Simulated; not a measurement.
# Ta2B2La, PBE: a self-consistent calculation at fixed positions

Program: an electronic-structure code (development build), plane waves with its own PAW datasets. The cell is a known structure type with other elements put in, then strained and with its atoms displaced. It was generated, and needn't be a real material.

## Input

Lengths are in Å, energies in eV and positions fractional. Keys for the starting density, mixing and convergence are left out.

```yaml
crystal:
  lattice:
    - [0.025618, 3.979712, 0.00645]
    - [3.970596, 0.025618, 0.016874]
    - [1.976345, 1.994346, -5.200591]
  atoms:
    - { symbol: Ta, position: [0.717151, 0.254723, 0.512657] }
    - { symbol: Ta, position: [0.237073, 0.734307, 0.494842] }
    - { symbol: B, position: [0.36852, 0.383364, 0.231947] }
    - { symbol: B, position: [0.611543, 0.62857, 0.748366] }
    - { symbol: La, position: [0.005714, 0.025798, 0.9803] }
kpoints:
  mp_grid: { grid: [5, 5, 4], shift: [0.5, 0.0, 0.5] }
magnetization:
  spin_polarized: false
scf:
  occupations: { method: fermi_dirac }
  lower_state_search: "off"
hamiltonian:
  pseudopotentials: { kind: paw }
  xc: pbe
basis:
  ecutwfc: 420
```

## Result

- Free energy: -26426.1601 eV per cell, -5285.2320 eV per atom (its zero depends on the PAW datasets)
- Energy extrapolated to zero smearing: -26426.1011 eV per cell
- Valence electrons: 43
- k-points at the start of the run: 50
- Spin: not polarised

Electrons near each atom are the smooth valence density's integral over a sphere (radii in Å: Ta 1.40, B 1.15, La 1.40). The spheres may overlap, only waves up to 11 Å⁻¹ are summed, and the values aren't ionic charges.

| Atom | Electrons |
|---|---|
| Ta 1 | 11.49 |
| Ta 2 | 11.48 |
| B 3 | 2.68 |
| B 4 | 2.83 |
| La 5 | 8.33 |

Long-wave Fourier components of the smooth valence density, as its integral over the cell times exp(-iG·r), in electrons:

| h k l | d, Å | Re | Im |
|---|---|---|---|
| 0 0 1 | 5.212 | -12.5 | 1.44 |
| 1 0 0 | 3.722 | 1.78 | -0.51 |
| 0 1 0 | 3.721 | 1.70 | -0.83 |
| 1 0 1 | 3.714 | 2.91 | 0.15 |
| 0 1 1 | 3.700 | 4.75 | -0.26 |
| 1 1 1 | 2.829 | -5.90 | -1.94 |
| 1 -1 0 | 2.793 | -5.85 | -0.61 |
| 0 1 -1 | 2.626 | 4.63 | -0.99 |
| 1 0 -1 | 2.621 | 5.84 | -0.25 |
| 1 0 2 | 2.613 | 4.97 | 0.94 |
| 0 0 2 | 2.606 | 11.6 | -0.09 |
| 0 1 2 | 2.604 | 2.55 | 0.38 |
| 1 1 0 | 2.495 | 12.8 | 1.26 |
| 1 1 2 | 2.478 | 12.8 | 1.50 |

This state isn't known to be the ground state.
